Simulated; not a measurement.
# Zn2Sb2Ce, r2SCAN: a self-consistent calculation at fixed positions

Program: an electronic-structure code (development build), plane waves with its own PAW datasets. The cell is a known structure type with other elements put in, then strained and with its atoms displaced. It was generated, and needn't be a real material.

## Input

Lengths are in Å, energies in eV and positions fractional. Keys for the starting density, mixing and convergence are left out.

```yaml
crystal:
  lattice:
    - [4.669402, 0.019207, 0.021225]
    - [-2.318067, 4.001376, -0.00059]
    - [0.035361, 0.01928, 7.771785]
  atoms:
    - { symbol: Zn, position: [0.295119, 0.613776, 0.616756] }
    - { symbol: Zn, position: [0.684474, 0.381974, 0.37685] }
    - { symbol: Sb, position: [0.306586, 0.637645, 0.25829] }
    - { symbol: Sb, position: [0.695546, 0.344001, 0.772844] }
    - { symbol: Ce, position: [0.018242, 0.005406, 0.000606] }
kpoints:
  mp_grid: { grid: [5, 5, 3], shift: [0.0, 0.5, 0.0] }
magnetization:
  spin_polarized: false
scf:
  occupations: { method: gaussian, width: 0.0247 }
  lower_state_search: standard
hamiltonian:
  pseudopotentials: { kind: paw }
  xc: r2scan
basis:
  ecutwfc: 500
```

## Result

- Free energy: -26240.6138 eV per cell, -5248.1228 eV per atom (its zero depends on the PAW datasets)
- Energy extrapolated to zero smearing: -26240.6107 eV per cell
- Valence electrons: 66
- k-points at the start of the run: 38
- Spin: not polarised

Electrons near each atom are the smooth valence density's integral over a sphere (radii in Å: Zn 1.40, Sb 1.40, Ce 1.40). The spheres may overlap, only waves up to 11 Å⁻¹ are summed, and the values aren't ionic charges.

| Atom | Electrons |
|---|---|
| Zn 1 | 11.01 |
| Zn 2 | 11.04 |
| Sb 3 | 13.19 |
| Sb 4 | 13.20 |
| Ce 5 | 9.25 |

Long-wave Fourier components of the smooth valence density, as its integral over the cell times exp(-iG·r), in electrons:

| h k l | d, Å | Re | Im |
|---|---|---|---|
| 0 0 1 | 7.771 | -5.02 | -0.48 |
| 1 0 0 | 4.050 | -7.36 | -1.12 |
| 1 -1 0 | 4.021 | -12.3 | -0.15 |
| 0 1 0 | 4.011 | -20.9 | -1.20 |
| 0 0 2 | 3.886 | -13.3 | 4.18 |
| 1 0 1 | 3.607 | 2.78 | 2.72 |
| 1 -1 1 | 3.579 | 15.5 | -3.65 |
| 1 0 -1 | 3.576 | 17.2 | 0.74 |
| 0 1 1 | 3.571 | 23.0 | -0.80 |
| 1 -1 -1 | 3.563 | 4.85 | -0.54 |
| 0 1 -1 | 3.557 | 7.60 | -2.92 |
| 1 0 2 | 2.818 | -7.29 | -2.99 |
| 1 -1 2 | 2.802 | 28.6 | -1.66 |
| 0 1 2 | 2.798 | 25.1 | -1.17 |

This state isn't known to be the ground state.
